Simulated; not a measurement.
# PtF6Zn, Hartree-Fock: a self-consistent calculation at fixed positions

Program: an electronic-structure code (development build), plane waves with its own PAW datasets. The cell matches entry 1536605 of the Crystallography Open Database, at 0.974 times its volume per atom.

## Input

Lengths are in Å, energies in eV and positions fractional. Keys for the starting density, mixing and convergence are left out.

```yaml
crystal:
  lattice:
    - [2.46793, 4.274573, 0.0]
    - [-2.46793, 4.274573, 0.0]
    - [0.0, -2.849716, 4.565839]
  atoms:
    - { symbol: Pt, position: [0.0, 0.0, 0.0] }
    - { symbol: F, position: [0.234, 0.644, 0.745] }
    - { symbol: F, position: [0.867, 0.234, 0.745] }
    - { symbol: F, position: [0.644, 0.867, 0.745] }
    - { symbol: F, position: [0.766, 0.356, 0.255] }
    - { symbol: F, position: [0.133, 0.766, 0.255] }
    - { symbol: F, position: [0.356, 0.133, 0.255] }
    - { symbol: Zn, position: [0.5, 0.5, 0.5] }
kpoints:
  mp_grid: { grid: [3, 3, 2], shift: [0, 0, 0] }
magnetization:
  spin_polarized: false
scf:
  occupations: { method: fermi_dirac, width: 0.1271 }
hamiltonian:
  pseudopotentials: { kind: paw }
  xc: hf
basis:
  ecutwfc: 420
```

## Result

The hybrid ran on the mesh above. Its free energy and density were then corrected to a 5×5×4 mesh, by adding the change that a PBE run showed between the two meshes.

- Free energy: -20468.9655 eV per cell, -2558.6207 eV per atom (its zero depends on the PAW datasets)
- Valence electrons: 72
- k-points at the start of the run: 10
- Spin: not polarised

Electrons near each atom are the smooth valence density's integral over a sphere (radii in Å: Pt 1.40, F 0.96, Zn 1.40). The spheres may overlap, only waves up to 11 Å⁻¹ are summed, and the values aren't ionic charges.

| Atom | Electrons |
|---|---|
| Pt 1 | 17.96 |
| F 2 | 6.92 |
| F 3 | 6.92 |
| F 4 | 6.92 |
| F 5 | 6.92 |
| F 6 | 6.92 |
| F 7 | 6.92 |
| Zn 8 | 12.01 |

Long-wave Fourier components of the smooth valence density, as its integral over the cell times exp(-iG·r), in electrons:

| h k l | d, Å | Re | Im |
|---|---|---|---|
| 0 0 1 | 4.566 | 2.60 | 0.00 |
| 0 1 0 | 4.080 | 5.32 | 0.00 |
| 1 0 0 | 4.080 | 5.32 | 0.00 |
| 1 1 -1 | 4.080 | 5.32 | 0.00 |
| 0 1 -1 | 3.626 | 27.4 | 0.00 |
| 1 0 -1 | 3.626 | 27.4 | 0.00 |
| 1 1 0 | 3.626 | 27.4 | 0.00 |
| 0 1 1 | 2.673 | 11.7 | 0.00 |
| 1 0 1 | 2.673 | 11.7 | 0.00 |
| 1 1 -2 | 2.673 | 11.7 | 0.00 |
| 1 2 -1 | 2.468 | 3.00 | 0.00 |
| 1 -1 0 | 2.468 | 3.00 | 0.00 |
| 2 1 -1 | 2.468 | 3.00 | 0.00 |
| 0 1 -2 | 2.307 | -1.09 | 0.00 |

This state isn't known to be the ground state.
